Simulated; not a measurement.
# Ca2Ir3O4Cl2, BLYP: a self-consistent calculation at fixed positions

Program: an electronic-structure code (development build), plane waves with its own PAW datasets. The cell is a known structure type with other elements put in, then strained and with its atoms displaced. It was generated, and needn't be a real material.

## Input

Lengths are in Å, energies in eV and positions fractional. Keys for the starting density, mixing and convergence are left out.

```yaml
crystal:
  lattice:
    - [0.019067, 5.33925, -0.011007]
    - [5.348939, 0.019067, -0.019266]
    - [2.708113, 2.692933, -6.69511]
  atoms:
    - { symbol: Ca, position: [0.357331, 0.358086, 0.276754] }
    - { symbol: Ca, position: [0.641839, 0.63859, 0.719493] }
    - { symbol: Ir, position: [0.496812, 0.002531, 0.00078] }
    - { symbol: Ir, position: [0.99861, 0.493423, 0.00475] }
    - { symbol: Ir, position: [0.009267, 0.000358, 0.998718] }
    - { symbol: O, position: [0.252044, 0.251479, 0.000851] }
    - { symbol: O, position: [0.252386, 0.753235, 0.997753] }
    - { symbol: O, position: [0.75118, 0.748865, 0.996065] }
    - { symbol: O, position: [0.747845, 0.238227, 0.004208] }
    - { symbol: Cl, position: [0.745478, 0.251079, 0.498183] }
    - { symbol: Cl, position: [0.261402, 0.73951, 0.499521] }
kpoints:
  mp_grid: { grid: [4, 4, 3], shift: [0.0, 0.5, 0.5] }
magnetization:
  spin_polarized: false
scf:
  occupations: { method: fermi_dirac }
  lower_state_search: "off"
hamiltonian:
  pseudopotentials: { kind: paw }
  xc: blyp
basis:
  ecutwfc: 420
```

## Result

- Free energy: -43972.0089 eV per cell, -3997.4554 eV per atom (its zero depends on the PAW datasets)
- Energy extrapolated to zero smearing: -43971.9094 eV per cell
- Valence electrons: 109
- k-points at the start of the run: 24
- Spin: not polarised

Electrons near each atom are the smooth valence density's integral over a sphere (radii in Å: Ca 1.40, Ir 1.40, O 0.95, Cl 1.28). The spheres may overlap, only waves up to 11 Å⁻¹ are summed, and the values aren't ionic charges.

| Atom | Electrons |
|---|---|
| Ca 1 | 8.32 |
| Ca 2 | 8.31 |
| Ir 3 | 17.10 |
| Ir 4 | 16.94 |
| Ir 5 | 17.17 |
| O 6 | 6.04 |
| O 7 | 6.01 |
| O 8 | 5.95 |
| O 9 | 6.00 |
| Cl 10 | 6.22 |
| Cl 11 | 6.22 |

Long-wave Fourier components of the smooth valence density, as its integral over the cell times exp(-iG·r), in electrons:

| h k l | d, Å | Re | Im |
|---|---|---|---|
| 0 0 1 | 6.680 | 52.4 | -0.49 |
| 0 1 1 | 4.978 | 4.41 | -0.55 |
| 1 0 1 | 4.965 | 4.32 | -1.33 |
| 0 1 0 | 4.953 | 4.15 | -0.91 |
| 1 0 0 | 4.951 | 3.52 | -0.96 |
| 1 1 1 | 3.792 | -8.21 | -0.47 |
| 1 -1 0 | 3.765 | -8.08 | -0.15 |
| 0 1 2 | 3.434 | 21.1 | 0.43 |
| 1 0 2 | 3.427 | 20.9 | -0.87 |
| 1 0 -1 | 3.413 | 21.8 | -0.70 |
| 0 1 -1 | 3.410 | 22.7 | -1.01 |
| 0 0 2 | 3.340 | 47.4 | -0.67 |
| 1 1 2 | 3.309 | -4.55 | -0.17 |
| 1 1 0 | 3.287 | -5.14 | -0.87 |

This state isn't known to be the ground state.
